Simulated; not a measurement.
# HoB2Co3, r2SCAN: a self-consistent calculation at fixed positions

Program: an electronic-structure code (development build), plane waves with its own PAW datasets. The cell is a known structure type with other elements put in, at an estimated volume. It was generated, and needn't be a real material.

## Input

Lengths are in Å, energies in eV and positions fractional. Keys for the starting density, mixing and convergence are left out.

```yaml
crystal:
  lattice:
    - [2.537968, 4.395887, 0.0]
    - [-2.537968, 4.395887, 0.0]
    - [0.0, 0.0, 3.070377]
  atoms:
    - { symbol: Ho, position: [0.0, 0.0, 0.0] }
    - { symbol: B, position: [0.3333, 0.3334, 0.0] }
    - { symbol: B, position: [0.6666, 0.6667, 0.0] }
    - { symbol: Co, position: [0.5, 0.5, 0.5] }
    - { symbol: Co, position: [0.5, 0.0, 0.5] }
    - { symbol: Co, position: [0.0, 0.5, 0.5] }
kpoints:
  mp_grid: { grid: [4, 4, 6], shift: [0.0, 0.0, 0.5] }
magnetization:
  spin_polarized: false
scf:
  occupations: { method: fermi_dirac }
  lower_state_search: standard
hamiltonian:
  pseudopotentials: { kind: paw }
  xc: r2scan
basis:
  ecutwfc: 500
```

## Result

- Free energy: -27037.5359 eV per cell, -4506.2560 eV per atom (its zero depends on the PAW datasets)
- Energy extrapolated to zero smearing: -27037.3097 eV per cell
- Valence electrons: 78
- k-points at the start of the run: 21
- Spin: not polarised

Electrons near each atom are the smooth valence density's integral over a sphere (radii in Å: Ho 1.40, B 1.15, Co 1.39). The spheres may overlap, only waves up to 11 Å⁻¹ are summed, and the values aren't ionic charges.

| Atom | Electrons |
|---|---|
| Ho 1 | 18.96 |
| B 2 | 2.85 |
| B 3 | 2.85 |
| Co 4 | 17.21 |
| Co 5 | 17.20 |
| Co 6 | 17.20 |

Long-wave Fourier components of the smooth valence density, as its integral over the cell times exp(-iG·r), in electrons:

| h k l | d, Å | Re | Im |
|---|---|---|---|
| 0 1 0 | 4.396 | -0.09 | 0.00 |
| 1 0 0 | 4.396 | -0.09 | 0.00 |
| 1 1 0 | 4.396 | -0.08 | 0.00 |
| 0 0 1 | 3.070 | -21.8 | 0.00 |
| 1 -1 0 | 2.538 | 2.29 | 0.00 |
| 1 2 0 | 2.538 | 2.28 | 0.00 |
| 2 1 0 | 2.538 | 2.28 | 0.00 |
| 0 1 1 | 2.517 | 22.2 | 0.00 |
| 0 1 -1 | 2.517 | 22.2 | 0.00 |
| 1 0 1 | 2.517 | 22.2 | 0.00 |
| 1 0 -1 | 2.517 | 22.2 | 0.00 |
| 1 1 1 | 2.517 | 22.2 | 0.00 |
| 1 1 -1 | 2.517 | 22.2 | 0.00 |
| 0 2 0 | 2.198 | 40.6 | 0.00 |

This state isn't known to be the ground state.
